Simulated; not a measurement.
# PbNiF3, a composed functional: a self-consistent calculation at fixed positions

Program: an electronic-structure code (development build), plane waves with its own PAW datasets. The cell is a known structure type with other elements put in, at an estimated volume. It was generated, and needn't be a real material.

## Input

Lengths are in Å, energies in eV and positions fractional. Keys for the starting density, mixing and convergence are left out.

```yaml
crystal:
  lattice:
    - [4.09727324, 0.0, 0.0]
    - [0.0, 4.09727324, 0.0]
    - [0.0, 0.0, 4.09727324]
  atoms:
    - { symbol: Pb, position: [0.0, 0.0, 0.0] }
    - { symbol: Ni, position: [0.5, 0.5, 0.5], spin: 2.0 }
    - { symbol: F, position: [0.0, 0.5, 0.5] }
    - { symbol: F, position: [0.5, 0.0, 0.5] }
    - { symbol: F, position: [0.5, 0.5, 0.0] }
kpoints:
  mp_grid: { grid: [5, 5, 5], shift: [0, 0, 0] }
magnetization:
  spin_polarized: true
scf:
  occupations: { method: fermi_dirac, width: 0.0126 }
hamiltonian:
  pseudopotentials: { kind: paw }
  xc:
    exchange: hjs_pbesol
    correlation: pbesol
    exx: { coeff: 0.273, omega: 0.258 }
basis:
  ecutwfc: 420
```

## Result

- Free energy: -20023.8867 eV per cell, -4004.7773 eV per atom (its zero depends on the PAW datasets)
- Energy extrapolated to zero smearing: -20023.8866 eV per cell
- Valence electrons: 53
- k-points at the start of the run: 10
- Spin: collinear
- Total spin moment of the cell: about 1.9 μB

Electrons near each atom are the smooth valence density's integral over a sphere (radii in Å: Pb 1.40, Ni 1.38, F 0.96). The spheres may overlap, only waves up to 11 Å⁻¹ are summed, and the values aren't ionic charges. The spin moments are the program's own, from other spheres that don't overlap.

| Atom | Electrons | Spin moment, μB |
|---|---|---|
| Pb 1 | 11.71 | 0.01 |
| Ni 2 | 17.43 | 1.65 |
| F 3 | 6.72 | 0.05 |
| F 4 | 6.72 | 0.05 |
| F 5 | 6.72 | 0.05 |

Long-wave Fourier components of the smooth valence density, as its integral over the cell times exp(-iG·r), in electrons:

| h k l | d, Å | Re | Im |
|---|---|---|---|
| 0 0 1 | 4.097 | -11.7 | 0.00 |
| 0 1 0 | 4.097 | -11.7 | 0.00 |
| 1 0 0 | 4.097 | -11.7 | 0.00 |
| 0 1 1 | 2.897 | 15.0 | 0.00 |
| 0 1 -1 | 2.897 | 15.0 | 0.00 |
| 1 0 1 | 2.897 | 15.0 | 0.00 |
| 1 0 -1 | 2.897 | 15.0 | 0.00 |
| 1 1 0 | 2.897 | 15.0 | 0.00 |
| 1 -1 0 | 2.897 | 15.0 | 0.00 |
| 1 1 1 | 2.366 | 7.82 | 0.00 |
| 1 1 -1 | 2.366 | 7.82 | 0.00 |
| 1 -1 1 | 2.366 | 7.82 | 0.00 |
| 1 -1 -1 | 2.366 | 7.82 | 0.00 |
| 0 0 2 | 2.049 | 27.5 | 0.00 |

This state isn't known to be the ground state.
